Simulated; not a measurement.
# W8Ge16, r2SCAN: a self-consistent calculation at fixed positions

Program: an electronic-structure code (development build), plane waves with its own PAW datasets. The cell is strained, with displaced atoms. It was generated, and needn't be a real material.

## Input

Lengths are in Å, energies in eV and positions fractional. Keys for the starting density, mixing and convergence are left out.

```yaml
crystal:
  lattice:
    - [3.295733, 6.458669, 0.297685]
    - [6.719517, -0.064025, 0.063918]
    - [-0.053853, -3.60231, -8.732244]
  atoms:
    - { symbol: W, position: [0.027747, 0.982162, 0.023061], spin: 1.0 }
    - { symbol: W, position: [0.483998, 0.991933, 0.495034], spin: 1.0 }
    - { symbol: W, position: [0.021464, 0.483227, 0.009072], spin: 1.0 }
    - { symbol: W, position: [0.513352, 0.464548, 0.517512], spin: 1.0 }
    - { symbol: W, position: [0.482609, 0.266394, 0.00559], spin: 1.0 }
    - { symbol: W, position: [0.025472, 0.248715, 0.531514], spin: 1.0 }
    - { symbol: W, position: [0.524006, 0.735589, 0.004571], spin: 1.0 }
    - { symbol: W, position: [0.0049, 0.740037, 0.50339], spin: 1.0 }
    - { symbol: Ge, position: [0.321037, 0.094049, 0.170313], spin: 0.0 }
    - { symbol: Ge, position: [0.849307, 0.067332, 0.665124], spin: 0.0 }
    - { symbol: Ge, position: [0.344982, 0.571904, 0.158597], spin: 0.0 }
    - { symbol: Ge, position: [0.819245, 0.611408, 0.649674], spin: 0.0 }
    - { symbol: Ge, position: [0.847841, 0.335845, 0.170774], spin: 0.0 }
    - { symbol: Ge, position: [0.363213, 0.301114, 0.677509], spin: 0.0 }
    - { symbol: Ge, position: [0.830502, 0.858155, 0.164951], spin: 0.0 }
    - { symbol: Ge, position: [0.312873, 0.868225, 0.661537], spin: 0.0 }
    - { symbol: Ge, position: [0.672507, 0.148595, 0.332416], spin: 0.0 }
    - { symbol: Ge, position: [0.13643, 0.214179, 0.828072], spin: 0.0 }
    - { symbol: Ge, position: [0.667357, 0.649344, 0.336466], spin: 0.0 }
    - { symbol: Ge, position: [0.178851, 0.687238, 0.839097], spin: 0.0 }
    - { symbol: Ge, position: [0.169743, 0.424953, 0.341388], spin: 0.0 }
    - { symbol: Ge, position: [0.673072, 0.413011, 0.84021], spin: 0.0 }
    - { symbol: Ge, position: [0.16843, 0.905141, 0.326361], spin: 0.0 }
    - { symbol: Ge, position: [0.694321, 0.909018, 0.831774], spin: 0.0 }
kpoints:
  mp_grid: { grid: [3, 3, 2], shift: [0.0, 0.0, 0.5] }
magnetization:
  spin_polarized: true
scf:
  occupations: { method: gaussian, width: 0.0936 }
hamiltonian:
  pseudopotentials: { kind: paw }
  xc: r2scan
basis:
  ecutwfc: 500
```

## Result

- Free energy: -152016.4783 eV per cell, -6334.0199 eV per atom (its zero depends on the PAW datasets)
- Energy extrapolated to zero smearing: -152016.4625 eV per cell
- Valence electrons: 336
- k-points at the start of the run: 9
- Spin: collinear, with every site's spin moment under 0.01 μB

Electrons near each atom are the smooth valence density's integral over a sphere (radii in Å: W 1.40, Ge 1.40). The spheres may overlap, only waves up to 11 Å⁻¹ are summed, and the values aren't ionic charges.

| Atom | Electrons |
|---|---|
| W 1 | 12.58 |
| W 2 | 12.49 |
| W 3 | 12.55 |
| W 4 | 12.45 |
| W 5 | 12.48 |
| W 6 | 12.63 |
| W 7 | 12.41 |
| W 8 | 12.45 |
| Ge 9 | 13.34 |
| Ge 10 | 13.28 |
| Ge 11 | 13.35 |
| Ge 12 | 13.32 |
| Ge 13 | 13.21 |
| Ge 14 | 13.37 |
| Ge 15 | 13.24 |
| Ge 16 | 13.28 |
| Ge 17 | 13.13 |
| Ge 18 | 13.29 |
| Ge 19 | 13.14 |
| Ge 20 | 13.24 |
| Ge 21 | 13.23 |
| Ge 22 | 13.12 |
| Ge 23 | 13.24 |
| Ge 24 | 13.15 |

Long-wave Fourier components of the smooth valence density, as its integral over the cell times exp(-iG·r), in electrons:

| h k l | d, Å | Re | Im |
|---|---|---|---|
| 0 0 1 | 8.576 | -0.37 | -0.21 |
| 1 0 -1 | 6.229 | 2.50 | -3.02 |
| 0 1 0 | 5.903 | 1.30 | -3.20 |
| 1 0 0 | 5.897 | 3.88 | -3.46 |
| 1 1 0 | 5.773 | -1.34 | 1.61 |
| 1 1 -1 | 5.377 | 4.27 | 2.47 |
| 0 1 1 | 5.366 | -2.98 | 0.31 |
| 0 1 -1 | 4.479 | -7.30 | -1.60 |
| 1 0 -2 | 4.472 | -0.19 | 0.73 |
| 1 1 1 | 4.360 | 5.88 | -0.53 |
| 0 0 2 | 4.288 | -9.08 | -11.5 |
| 1 0 1 | 4.120 | -0.56 | -0.35 |
| 1 1 -2 | 3.881 | 1.52 | 0.31 |
| 0 1 2 | 3.836 | -12.5 | -3.41 |

This state isn't known to be the ground state.
